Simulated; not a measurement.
# COCl4, PBE: a self-consistent calculation at fixed positions

Program: an electronic-structure code (development build), plane waves with its own PAW datasets. The system is an isolated atom, molecule or cluster in a periodic box.

## Input

Lengths are in Å, energies in eV and positions fractional. Keys for the starting density, mixing and convergence are left out.

```yaml
crystal:
  lattice:
    - [13.748425, 0.0, 0.0]
    - [0.0, 14.929719, 0.0]
    - [0.0, 0.0, 13.602823]
  atoms:
    - { symbol: C, position: [0.489563815, 0.492972531, 0.466998333] }
    - { symbol: O, position: [0.401351424, 0.515222748, 0.42067174] }
    - { symbol: Cl, position: [0.477486376, 0.369595019, 0.472640137] }
    - { symbol: Cl, position: [0.598648576, 0.528849718, 0.40564741] }
    - { symbol: Cl, position: [0.499343348, 0.544434223, 0.59435259] }
    - { symbol: Cl, position: [0.413487142, 0.630404981, 0.414573132] }
kpoints:
  mp_grid: { grid: [1, 1, 1], shift: [0.0, 0.0, 0.0] }
magnetization:
  spin_polarized: false
scf:
  occupations: { method: fermi_dirac, width: 0.0365 }
  lower_state_search: "off"
hamiltonian:
  pseudopotentials: { kind: paw }
  xc: pbe
basis:
  ecutwfc: 420
```

## Result

- Free energy: -5134.2702 eV per cell, -855.7117 eV per atom (its zero depends on the PAW datasets)
- Energy extrapolated to zero smearing: -5134.2702 eV per cell
- Valence electrons: 38
- k-points at the start of the run: 1
- Spin: not polarised

Electrons near each atom are the smooth valence density's integral over a sphere (radii in Å: C 1.06, O 0.95, Cl 1.28). The spheres may overlap, only waves up to 11 Å⁻¹ are summed, and the values aren't ionic charges.

| Atom | Electrons |
|---|---|
| C 1 | 4.24 |
| O 2 | 5.76 |
| Cl 3 | 6.23 |
| Cl 4 | 6.30 |
| Cl 5 | 6.21 |
| Cl 6 | 6.31 |

Long-wave Fourier components of the smooth valence density, as the integral over the cell of the density times exp(-iG·r), in electrons:

| h k l | d, Å | Re | Im |
|---|---|---|---|
| 0 1 0 | 14.930 | -32.3 | 3.45 |
| 1 0 0 | 13.748 | -33.3 | -4.23 |
| 0 0 1 | 13.603 | -32.6 | -8.17 |
| 1 1 0 | 10.114 | 29.7 | 0.47 |
| 1 -1 0 | 10.114 | 26.9 | 5.24 |
| 0 1 1 | 10.055 | 29.1 | 4.45 |
| 0 1 -1 | 10.055 | 26.1 | -8.82 |
| 1 0 1 | 9.670 | 27.3 | 10.1 |
| 1 0 -1 | 9.670 | 30.1 | -2.40 |
| 1 1 1 | 8.116 | -25.5 | -7.23 |
| 1 1 -1 | 8.116 | -25.3 | 4.53 |
| 1 -1 1 | 8.116 | -21.3 | -8.11 |
| 1 -1 -1 | 8.116 | -24.9 | 0.10 |
| 0 2 0 | 7.465 | 19.4 | -6.21 |

This state isn't known to be the ground state.
